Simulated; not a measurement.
# Sb4V2O10, a composed functional: a self-consistent calculation at fixed positions

Program: an electronic-structure code (development build), plane waves with its own PAW datasets. The cell is strained, with displaced atoms. It was generated, and needn't be a real material.

## Input

Lengths are in Å, energies in eV and positions fractional. Keys for the starting density, mixing and convergence are left out.

```yaml
crystal:
  lattice:
    - [8.90616013, 2.41984454, -0.02286946]
    - [8.8828991, -2.33253071, -0.01149609]
    - [0.49867731, 0.01539626, -5.43607908]
  atoms:
    - { symbol: Sb, position: [0.88790411, 0.43431152, 0.84371025] }
    - { symbol: Sb, position: [0.55674764, 0.11951226, 0.65034293] }
    - { symbol: Sb, position: [0.1120429, 0.56652391, 0.15281597] }
    - { symbol: Sb, position: [0.44284807, 0.87666945, 0.34893514] }
    - { symbol: V, position: [0.37361167, 0.63218073, 0.75433402], spin: 2.0 }
    - { symbol: V, position: [0.62420801, 0.37754458, 0.24568293], spin: 2.0 }
    - { symbol: O, position: [0.03536011, 0.96908447, 0.74578317] }
    - { symbol: O, position: [0.95774345, 0.03729336, 0.24931424] }
    - { symbol: O, position: [0.57221244, 0.57113947, 0.96547968] }
    - { symbol: O, position: [0.43067793, 0.42677947, 0.52844081] }
    - { symbol: O, position: [0.43368516, 0.424699, 0.02174939] }
    - { symbol: O, position: [0.57647493, 0.56781436, 0.47684221] }
    - { symbol: O, position: [0.61642084, 0.79207218, 0.65798016] }
    - { symbol: O, position: [0.21266617, 0.37840641, 0.84458055] }
    - { symbol: O, position: [0.37635458, 0.21713834, 0.34659846] }
    - { symbol: O, position: [0.7861944, 0.6255637, 0.14822049] }
kpoints:
  mp_grid: { grid: [4, 4, 4], shift: [0.5, 0.5, 0.5] }
magnetization:
  spin_polarized: true
scf:
  occupations: { method: fermi_dirac }
hamiltonian:
  pseudopotentials: { kind: paw }
  xc: { exchange: { rpbe: 0.22, b88: 0.78 }, correlation: lyp }
basis:
  ecutwfc: 420
```

## Result

- Free energy: -37528.6243 eV per cell, -2345.5390 eV per atom (its zero depends on the PAW datasets)
- Energy extrapolated to zero smearing: -37528.6228 eV per cell
- Valence electrons: 146
- k-points at the start of the run: 32
- Spin: collinear
- Total spin moment of the cell: about 0.0 μB

Electrons near each atom are the smooth valence density's integral over a sphere (radii in Å: Sb 1.40, V 1.40, O 0.95). The spheres may overlap, only waves up to 11 Å⁻¹ are summed, and the values aren't ionic charges. The spin moments are the program's own, from other spheres that don't overlap.

| Atom | Electrons | Spin moment, μB |
|---|---|---|
| Sb 1 | 13.42 | 0.00 |
| Sb 2 | 13.53 | 0.00 |
| Sb 3 | 13.38 | 0.00 |
| Sb 4 | 13.48 | 0.00 |
| V 5 | 13.97 | 0.60 |
| V 6 | 13.87 | -0.61 |
| O 7 | 5.72 | -0.06 |
| O 8 | 5.72 | 0.06 |
| O 9 | 5.85 | 0.00 |
| O 10 | 5.81 | -0.01 |
| O 11 | 5.80 | 0.00 |
| O 12 | 5.84 | 0.00 |
| O 13 | 5.79 | 0.00 |
| O 14 | 5.81 | 0.00 |
| O 15 | 5.81 | 0.00 |
| O 16 | 5.79 | 0.00 |

Long-wave Fourier components of the smooth valence density, as its integral over the cell times exp(-iG·r), in electrons:

| h k l | d, Å | Re | Im |
|---|---|---|---|
| 1 1 0 | 8.855 | 6.84 | -0.58 |
| 0 0 1 | 5.435 | 0.16 | 1.00 |
| 1 1 1 | 4.838 | 1.60 | 0.02 |
| 1 0 0 | 4.601 | -32.6 | 0.33 |
| 0 1 0 | 4.579 | -32.4 | 0.19 |
| 1 1 -1 | 4.451 | -0.76 | 0.25 |
| 2 2 0 | 4.428 | 7.09 | -1.29 |
| 2 1 0 | 3.719 | 11.5 | 0.72 |
| 1 2 0 | 3.685 | 12.4 | 0.28 |
| 2 2 1 | 3.601 | 1.78 | 0.70 |
| 1 0 1 | 3.562 | 25.4 | -0.17 |
| 0 1 1 | 3.536 | -24.1 | 0.35 |
| 0 1 -1 | 3.469 | -23.8 | 0.30 |
| 1 0 -1 | 3.463 | 22.2 | 0.57 |

This state isn't known to be the ground state.
